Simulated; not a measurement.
# Co8Si15Sb, PBE: a self-consistent calculation at fixed positions

Program: an electronic-structure code (development build), plane waves with its own PAW datasets. The cell is a crystal's, with a point defect. It was generated, and needn't be a real material.

## Input

Lengths are in Å, energies in eV and positions fractional. Keys for the starting density, mixing and convergence are left out.

```yaml
crystal:
  lattice:
    - [-5.520292, -5.566275, 0.036378]
    - [2.737837, -0.032259, 8.242157]
    - [-5.628666, 0.071996, 5.545769]
  atoms:
    - { symbol: Co, position: [0.98993, 0.9795, 0.016548] }
    - { symbol: Co, position: [0.517605, 0.996623, 0.494254] }
    - { symbol: Co, position: [0.006146, 0.999657, 0.495174] }
    - { symbol: Co, position: [0.994875, 0.49836, 0.258046] }
    - { symbol: Co, position: [0.494563, 0.013483, 0.004341] }
    - { symbol: Co, position: [0.518737, 0.512175, 0.723353] }
    - { symbol: Co, position: [0.004613, 0.508876, 0.749889] }
    - { symbol: Co, position: [0.507543, 0.505917, 0.241784] }
    - { symbol: Si, position: [0.746058, 0.109132, 0.070055] }
    - { symbol: Si, position: [0.250807, 0.133348, 0.550616] }
    - { symbol: Si, position: [0.773227, 0.142312, 0.559963] }
    - { symbol: Si, position: [0.745818, 0.613003, 0.315347] }
    - { symbol: Si, position: [0.242496, 0.118797, 0.070753] }
    - { symbol: Si, position: [0.241787, 0.610088, 0.828795] }
    - { symbol: Si, position: [0.751487, 0.629878, 0.81687] }
    - { symbol: Si, position: [0.262243, 0.620728, 0.307061] }
    - { symbol: Si, position: [0.241257, 0.3702, 0.206651] }
    - { symbol: Si, position: [0.766937, 0.38214, 0.685593] }
    - { symbol: Si, position: [0.252148, 0.381195, 0.687283] }
    - { symbol: Si, position: [0.257672, 0.892509, 0.423561] }
    - { symbol: Sb, position: [0.730915, 0.358707, 0.202994] }
    - { symbol: Si, position: [0.741905, 0.878548, 0.94439] }
    - { symbol: Si, position: [0.262721, 0.874123, 0.933116] }
    - { symbol: Si, position: [0.754923, 0.86809, 0.448688] }
kpoints:
  mp_grid: { grid: [3, 3, 4], shift: [0.0, 0.0, 0.5] }
magnetization:
  spin_polarized: false
scf:
  occupations: { method: fermi_dirac }
  lower_state_search: "off"
hamiltonian:
  pseudopotentials: { kind: paw }
  xc: pbe
basis:
  ecutwfc: 420
```

## Result

- Free energy: -57037.9193 eV per cell, -2376.5800 eV per atom (its zero depends on the PAW datasets)
- Energy extrapolated to zero smearing: -57037.7582 eV per cell
- Valence electrons: 211
- k-points at the start of the run: 18
- Spin: not polarised

Electrons near each atom are the smooth valence density's integral over a sphere (radii in Å: Co 1.39, Si 1.40, Sb 1.40). The spheres may overlap, only waves up to 11 Å⁻¹ are summed, and the values aren't ionic charges.

| Atom | Electrons |
|---|---|
| Co 1 | 17.17 |
| Co 2 | 17.26 |
| Co 3 | 17.40 |
| Co 4 | 17.40 |
| Co 5 | 17.33 |
| Co 6 | 17.22 |
| Co 7 | 17.27 |
| Co 8 | 17.52 |
| Si 9 | 3.48 |
| Si 10 | 3.46 |
| Si 11 | 3.50 |
| Si 12 | 3.58 |
| Si 13 | 3.46 |
| Si 14 | 3.42 |
| Si 15 | 3.48 |
| Si 16 | 3.46 |
| Si 17 | 3.47 |
| Si 18 | 3.46 |
| Si 19 | 3.39 |
| Si 20 | 3.48 |
| Sb 21 | 13.56 |
| Si 22 | 3.46 |
| Si 23 | 3.37 |
| Si 24 | 3.53 |

Long-wave Fourier components of the smooth valence density, as its integral over the cell times exp(-iG·r), in electrons:

| h k l | d, Å | Re | Im |
|---|---|---|---|
| 1 0 1 | 6.716 | 8.84 | 2.85 |
| 0 1 1 | 6.705 | -8.34 | 1.73 |
| 0 1 0 | 6.461 | -6.55 | -4.80 |
| 1 -1 0 | 6.359 | -6.36 | -9.44 |
| 1 0 0 | 5.635 | -0.99 | 13.9 |
| 0 0 1 | 5.219 | -0.21 | -13.3 |
| 1 1 1 | 5.103 | -3.99 | -7.09 |
| 1 -1 1 | 4.310 | -9.76 | -0.73 |
| 0 2 1 | 4.238 | 8.48 | 1.52 |
| 1 1 2 | 3.950 | -8.70 | -3.01 |
| 1 -2 0 | 3.896 | 8.89 | -4.92 |
| 1 -1 -1 | 3.805 | 2.59 | -9.56 |
| 2 0 1 | 3.763 | -3.53 | 10.8 |
| 2 -1 1 | 3.738 | -2.71 | -4.35 |

This state isn't known to be the ground state.
